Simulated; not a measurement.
# F3RbCa, a composed functional: a self-consistent calculation at fixed positions

Program: an electronic-structure code (development build), plane waves with its own PAW datasets. The cell is a slab in vacuum. It was generated, and needn't be a real material.

## Input

Lengths are in Å, energies in eV and positions fractional. Keys for the starting density, mixing and convergence are left out.

```yaml
crystal:
  lattice:
    - [4.349047, 0.0, 0.0]
    - [-0.073418, 4.505732, 0.0]
    - [0.0, 0.0, 19.53608425]
  atoms:
    - { symbol: F, position: [0.999776, 0.514191, 0.44470277] }
    - { symbol: F, position: [0.523863, 0.965979, 0.43849023] }
    - { symbol: F, position: [0.526224, 0.493285, 0.54991288] }
    - { symbol: Rb, position: [0.023708, 0.004427, 0.56490769] }
    - { symbol: Ca, position: [0.465617, 0.485942, 0.43509231] }
kpoints:
  mp_grid: { grid: [4, 4, 1], shift: [0.5, 0.0, 0.0] }
magnetization:
  spin_polarized: false
scf:
  occupations: { method: gaussian, width: 0.017 }
  lower_state_search: "off"
hamiltonian:
  pseudopotentials: { kind: paw }
  xc: { exchange: { rpw86: 0.59, slater: 0.41 }, correlation: pbe }
efield:
  axis: 3
  dipole_correction: true
basis:
  ecutwfc: 420
```

## Result

- Free energy: -7448.3690 eV per cell, -1489.6738 eV per atom (its zero depends on the PAW datasets)
- Energy extrapolated to zero smearing: -7448.3690 eV per cell
- Valence electrons: 40
- k-points at the start of the run: 8
- Spin: not polarised

Electrons near each atom are the smooth valence density's integral over a sphere (radii in Å: F 0.96, Rb 1.40, Ca 1.40). The spheres may overlap, only waves up to 11 Å⁻¹ are summed, and the values aren't ionic charges.

| Atom | Electrons |
|---|---|
| F 1 | 6.70 |
| F 2 | 6.68 |
| F 3 | 6.64 |
| Rb 4 | 7.41 |
| Ca 5 | 8.69 |

Long-wave Fourier components of the smooth valence density, as the integral over the cell of the density times exp(-iG·r), in electrons:

| h k l | d, Å | Re | Im |
|---|---|---|---|
| 0 0 1 | 19.536 | -36.8 | -3.29 |
| 0 0 2 | 9.768 | 28.0 | 6.00 |
| 0 0 3 | 6.512 | -15.7 | -7.65 |
| 0 0 4 | 4.884 | 2.56 | 7.96 |
| 0 1 0 | 4.506 | -7.75 | 0.89 |
| 0 1 1 | 4.391 | 8.04 | 2.08 |
| 0 1 -1 | 4.391 | 6.79 | -3.73 |
| 1 0 0 | 4.348 | -7.38 | -0.36 |
| 1 0 1 | 4.245 | 6.68 | 3.47 |
| 1 0 -1 | 4.245 | 7.09 | -2.92 |
| 0 1 2 | 4.091 | -7.55 | -4.37 |
| 0 1 -2 | 4.091 | -5.26 | 5.67 |
| 1 0 2 | 3.973 | -5.07 | -5.48 |
| 1 0 -2 | 3.973 | -5.86 | 5.37 |

This state isn't known to be the ground state.
